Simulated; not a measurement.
# Cd12Nb4, a composed functional: a self-consistent calculation at fixed positions

Program: an electronic-structure code (development build), plane waves with its own PAW datasets. The cell is a slab in vacuum. It was generated, and needn't be a real material.

## Input

Lengths are in Å, energies in eV and positions fractional. Keys for the starting density, mixing and convergence are left out.

```yaml
crystal:
  lattice:
    - [4.258341, 0.0, 0.0]
    - [-0.064242, 5.894976, 0.0]
    - [0.0, 0.0, 19.409858]
  atoms:
    - { symbol: Cd, position: [0.499074, 0.609584, 0.116484] }
    - { symbol: Cd, position: [0.599537, 0.126255, 0.270604] }
    - { symbol: Cd, position: [0.568202, 0.626461, 0.420204] }
    - { symbol: Cd, position: [0.538254, 0.08759, 0.58075] }
    - { symbol: Cd, position: [0.483082, 0.141106, 0.109696] }
    - { symbol: Cd, position: [0.436207, 0.655965, 0.281697] }
    - { symbol: Cd, position: [0.626272, 0.053668, 0.424511] }
    - { symbol: Cd, position: [0.645024, 0.663139, 0.579948] }
    - { symbol: Cd, position: [0.981839, 0.358762, 0.04653] }
    - { symbol: Cd, position: [0.026349, 0.844998, 0.187462] }
    - { symbol: Cd, position: [0.042583, 0.367421, 0.339561] }
    - { symbol: Cd, position: [0.115239, 0.891767, 0.498595] }
    - { symbol: Nb, position: [0.952343, 0.851691, 0.033065] }
    - { symbol: Nb, position: [0.96112, 0.360296, 0.200723] }
    - { symbol: Nb, position: [0.029283, 0.867727, 0.341933] }
    - { symbol: Nb, position: [0.092296, 0.329582, 0.489283] }
kpoints:
  mp_grid: { grid: [4, 3, 1], shift: [0.0, 0.0, 0.0] }
magnetization:
  spin_polarized: false
scf:
  occupations: { method: fermi_dirac }
  lower_state_search: "off"
hamiltonian:
  pseudopotentials: { kind: paw }
  xc: { exchange: r2scan, correlation: pbe }
basis:
  ecutwfc: 500
```

## Result

- Free energy: -117453.9171 eV per cell, -7340.8698 eV per atom (its zero depends on the PAW datasets)
- Energy extrapolated to zero smearing: -117453.7212 eV per cell
- Valence electrons: 292
- k-points at the start of the run: 7
- Spin: not polarised

Electrons near each atom are the smooth valence density's integral over a sphere (radii in Å: Cd 1.40, Nb 1.40). The spheres may overlap, only waves up to 11 Å⁻¹ are summed, and the values aren't ionic charges.

| Atom | Electrons |
|---|---|
| Cd 1 | 18.93 |
| Cd 2 | 19.11 |
| Cd 3 | 19.01 |
| Cd 4 | 18.82 |
| Cd 5 | 18.90 |
| Cd 6 | 19.14 |
| Cd 7 | 19.14 |
| Cd 8 | 18.74 |
| Cd 9 | 18.86 |
| Cd 10 | 18.94 |
| Cd 11 | 19.08 |
| Cd 12 | 19.07 |
| Nb 13 | 11.01 |
| Nb 14 | 11.31 |
| Nb 15 | 11.44 |
| Nb 16 | 11.14 |

Long-wave Fourier components of the smooth valence density, as the integral over the cell of the density times exp(-iG·r), in electrons:

| h k l | d, Å | Re | Im |
|---|---|---|---|
| 0 0 1 | 19.410 | -53.2 | -131 |
| 0 0 2 | 9.705 | 33.0 | -31.9 |
| 0 0 3 | 6.470 | -13.2 | -12.3 |
| 0 1 0 | 5.895 | 12.5 | 9.92 |
| 0 1 1 | 5.641 | -19.5 | -11.4 |
| 0 1 -1 | 5.641 | -19.2 | -19.4 |
| 0 1 2 | 5.038 | 10.9 | -3.56 |
| 0 1 -2 | 5.038 | 7.67 | 4.82 |
| 0 0 4 | 4.853 | -7.36 | -43.5 |
| 0 1 3 | 4.357 | -28.8 | -2.36 |
| 0 1 -3 | 4.357 | -8.87 | -24.7 |
| 1 0 0 | 4.258 | -17.8 | 18.5 |
| 1 0 1 | 4.159 | 22.7 | -11.6 |
| 1 0 -1 | 4.159 | 27.0 | -6.57 |

This state isn't known to be the ground state.
